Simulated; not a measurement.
# Ho2As2, PBE: a self-consistent calculation at fixed positions

Program: an electronic-structure code (development build), plane waves with its own PAW datasets. The cell is disordered. It was generated, and needn't be a real material.

## Input

Lengths are in Å, energies in eV and positions fractional. Keys for the starting density, mixing and convergence are left out.

```yaml
crystal:
  lattice:
    - [4.863697, 0.030808, -0.379985]
    - [-0.404957, 4.123192, 0.397202]
    - [0.106221, -0.544882, 4.044613]
  atoms:
    - { symbol: Ho, position: [0.622147, 0.780479, 0.146484] }
    - { symbol: Ho, position: [0.854798, 0.300499, 0.670972] }
    - { symbol: As, position: [0.262205, 0.775636, 0.622923] }
    - { symbol: As, position: [0.156816, 0.081803, 0.188387] }
kpoints:
  mp_grid: { grid: [4, 4, 5], shift: [0.0, 0.5, 0.5] }
magnetization:
  spin_polarized: false
scf:
  occupations: { method: fermi_dirac }
  lower_state_search: "off"
hamiltonian:
  pseudopotentials: { kind: paw }
  xc: pbe
basis:
  ecutwfc: 420
```

## Result

- Free energy: -32346.8761 eV per cell, -8086.7190 eV per atom (its zero depends on the PAW datasets)
- Energy extrapolated to zero smearing: -32346.3281 eV per cell
- Valence electrons: 72
- k-points at the start of the run: 40
- Spin: not polarised

Electrons near each atom are the smooth valence density's integral over a sphere (radii in Å: Ho 1.40, As 1.40). The spheres may overlap, only waves up to 11 Å⁻¹ are summed, and the values aren't ionic charges.

| Atom | Electrons |
|---|---|
| Ho 1 | 19.32 |
| Ho 2 | 19.26 |
| As 3 | 14.43 |
| As 4 | 14.44 |

Long-wave Fourier components of the smooth valence density, as its integral over the cell times exp(-iG·r), in electrons:

| h k l | d, Å | Re | Im |
|---|---|---|---|
| 1 0 0 | 4.847 | 4.17 | 2.53 |
| 0 1 0 | 4.138 | 10.4 | 6.45 |
| 0 0 1 | 4.073 | -1.92 | -1.39 |
| 1 -1 0 | 3.316 | -6.94 | 11.4 |
| 1 0 -1 | 3.208 | -4.79 | -5.05 |
| 1 0 1 | 3.035 | -10.1 | 14.2 |
| 1 1 0 | 3.002 | 6.95 | -31.5 |
| 0 1 -1 | 2.971 | -4.56 | 17.9 |
| 0 1 1 | 2.838 | 15.6 | -7.33 |
| 1 -1 -1 | 2.574 | 17.6 | 32.2 |
| 1 -1 1 | 2.569 | 20.2 | -25.8 |
| 1 1 -1 | 2.499 | -11.4 | -20.1 |
| 2 0 0 | 2.424 | -14.2 | -6.79 |
| 1 1 1 | 2.341 | -17.3 | 16.6 |

This state isn't known to be the ground state.
